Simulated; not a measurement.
# Ni2Fe4O8, PBE +U: a self-consistent calculation at fixed positions

Program: an electronic-structure code (development build), plane waves with its own PAW datasets. The cell is a known structure type with other elements put in, at an estimated volume. It was generated, and needn't be a real material.

## Input

Lengths are in Å, energies in eV and positions fractional. Keys for the starting density, mixing and convergence are left out.

```yaml
crystal:
  lattice:
    - [0.0, 4.12994687, 4.12994687]
    - [4.12994687, 0.0, 4.12994687]
    - [4.12994687, 4.12994687, 0.0]
  atoms:
    - { symbol: Ni, position: [0.125, 0.125, 0.125], spin: 1.4 }
    - { symbol: Ni, position: [0.875, 0.875, 0.875], spin: 1.4 }
    - { symbol: Fe, position: [0.5, 0.5, 0.5], spin: 2.8 }
    - { symbol: Fe, position: [0.0, 0.5, 0.5], spin: 2.8 }
    - { symbol: Fe, position: [0.5, 0.5, 0.0], spin: 2.8 }
    - { symbol: Fe, position: [0.5, 0.0, 0.5], spin: 2.8 }
    - { symbol: O, position: [0.2605, 0.2605, 0.2605] }
    - { symbol: O, position: [0.2815, 0.7395, 0.7395] }
    - { symbol: O, position: [0.2605, 0.2605, 0.7185] }
    - { symbol: O, position: [0.7395, 0.2815, 0.7395] }
    - { symbol: O, position: [0.7185, 0.2605, 0.2605] }
    - { symbol: O, position: [0.7395, 0.7395, 0.7395] }
    - { symbol: O, position: [0.2605, 0.7185, 0.2605] }
    - { symbol: O, position: [0.7395, 0.7395, 0.2815] }
  symmetry: { detect: false, time_reversal: true }
kpoints:
  mp_grid: { grid: [4, 4, 4], shift: [0.0, 0.0, 0.0] }
magnetization:
  spin_polarized: true
scf:
  occupations: { method: fermi_dirac }
hamiltonian:
  pseudopotentials: { kind: paw }
  xc: pbe
  hubbard:
    projectors: all-electron-ortho-atomic
    sites:
      - { species: Fe, l: d, u_eff: 4.61 }
      - { species: Ni, l: d, u_eff: 5.45 }
basis:
  ecutwfc: 420
```

## Result

- Free energy: -34124.5066 eV per cell, -2437.4648 eV per atom (its zero depends on the PAW datasets)
- Energy extrapolated to zero smearing: -34124.5065 eV per cell
- Valence electrons: 148
- k-points at the start of the run: 36
- Spin: collinear
- Total spin moment of the cell: about 6.0 μB

Electrons near each atom are the smooth valence density's integral over a sphere (radii in Å: Ni 1.38, Fe 1.40, O 0.95). The spheres may overlap, only waves up to 11 Å⁻¹ are summed, and the values aren't ionic charges. The spin moments are the program's own, from other spheres that don't overlap.

| Atom | Electrons | Spin moment, μB |
|---|---|---|
| Ni 1 | 17.79 | -1.61 |
| Ni 2 | 17.79 | -1.61 |
| Fe 3 | 16.14 | 3.90 |
| Fe 4 | 16.14 | 3.89 |
| Fe 5 | 16.14 | -3.88 |
| Fe 6 | 16.14 | 3.89 |
| O 7 | 5.80 | 0.06 |
| O 8 | 5.79 | 0.06 |
| O 9 | 5.80 | 0.24 |
| O 10 | 5.80 | 0.08 |
| O 11 | 5.80 | 0.08 |
| O 12 | 5.80 | 0.06 |
| O 13 | 5.79 | 0.06 |
| O 14 | 5.80 | 0.24 |

Long-wave Fourier components of the smooth valence density, as its integral over the cell times exp(-iG·r), in electrons:

| h k l | d, Å | Re | Im |
|---|---|---|---|
| 0 0 1 | 4.769 | -9.02 | 0.00 |
| 0 1 0 | 4.769 | -9.06 | 0.01 |
| 1 0 0 | 4.769 | -9.06 | -0.01 |
| 1 1 1 | 4.769 | 9.03 | 0.00 |
| 1 1 0 | 4.130 | -0.04 | 0.00 |
| 0 1 -1 | 2.920 | 27.1 | 0.03 |
| 1 0 -1 | 2.920 | 27.1 | -0.03 |
| 1 1 2 | 2.920 | -27.1 | 0.00 |
| 1 2 1 | 2.920 | -27.1 | -0.04 |
| 1 -1 0 | 2.920 | 27.0 | -0.07 |
| 2 1 1 | 2.920 | -27.1 | 0.04 |
| 0 1 2 | 2.490 | -36.1 | 0.00 |
| 0 2 1 | 2.490 | -36.1 | -0.04 |
| 1 0 2 | 2.490 | -36.1 | 0.00 |

This state isn't known to be the ground state.
